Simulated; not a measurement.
# Al2PbZn2, PBE: a self-consistent calculation at fixed positions

Program: an electronic-structure code (development build), plane waves with its own PAW datasets. The cell is a known structure type with other elements put in, at an estimated volume. It was generated, and needn't be a real material.

## Input

Lengths are in Å, energies in eV and positions fractional. Keys for the starting density, mixing and convergence are left out.

```yaml
crystal:
  lattice:
    - [0.0, 4.311032, 0.0]
    - [4.311032, 0.0, 0.0]
    - [2.155516, 2.155516, -5.531922]
  atoms:
    - { symbol: Al, position: [0.75, 0.25, 0.5] }
    - { symbol: Al, position: [0.25, 0.75, 0.5] }
    - { symbol: Pb, position: [0.0, 0.0, 0.0] }
    - { symbol: Zn, position: [0.378, 0.378, 0.244] }
    - { symbol: Zn, position: [0.622, 0.622, 0.756] }
kpoints:
  mp_grid: { grid: [5, 5, 3], shift: [0.0, 0.0, 0.0] }
magnetization:
  spin_polarized: false
scf:
  occupations: { method: fermi_dirac }
  lower_state_search: "off"
hamiltonian:
  pseudopotentials: { kind: paw }
  xc: pbe
basis:
  ecutwfc: 420
```

## Result

- Free energy: -19618.8885 eV per cell, -3923.7777 eV per atom (its zero depends on the PAW datasets)
- Energy extrapolated to zero smearing: -19618.8482 eV per cell
- Valence electrons: 44
- k-points at the start of the run: 24
- Spin: not polarised

Electrons near each atom are the smooth valence density's integral over a sphere (radii in Å: Al 1.40, Pb 1.40, Zn 1.40). The spheres may overlap, only waves up to 11 Å⁻¹ are summed, and the values aren't ionic charges.

| Atom | Electrons |
|---|---|
| Al 1 | 2.05 |
| Al 2 | 2.05 |
| Pb 3 | 11.88 |
| Zn 4 | 11.37 |
| Zn 5 | 11.37 |

Long-wave Fourier components of the smooth valence density, as its integral over the cell times exp(-iG·r), in electrons:

| h k l | d, Å | Re | Im |
|---|---|---|---|
| 0 0 1 | 5.532 | 8.36 | 0.00 |
| 0 1 0 | 4.017 | -4.37 | 0.00 |
| 0 1 1 | 4.017 | -4.38 | 0.00 |
| 1 0 0 | 4.017 | -4.37 | 0.00 |
| 1 0 1 | 4.017 | -4.38 | 0.00 |
| 1 1 1 | 3.048 | 23.5 | 0.00 |
| 1 -1 0 | 3.048 | 23.5 | 0.00 |
| 0 1 2 | 2.802 | 17.7 | 0.00 |
| 0 1 -1 | 2.802 | 17.7 | 0.00 |
| 1 0 2 | 2.802 | 17.7 | 0.00 |
| 1 0 -1 | 2.802 | 17.7 | 0.00 |
| 0 0 2 | 2.766 | -8.55 | 0.00 |
| 1 1 0 | 2.670 | 7.51 | 0.00 |
| 1 1 2 | 2.670 | 7.51 | 0.00 |

This state isn't known to be the ground state.
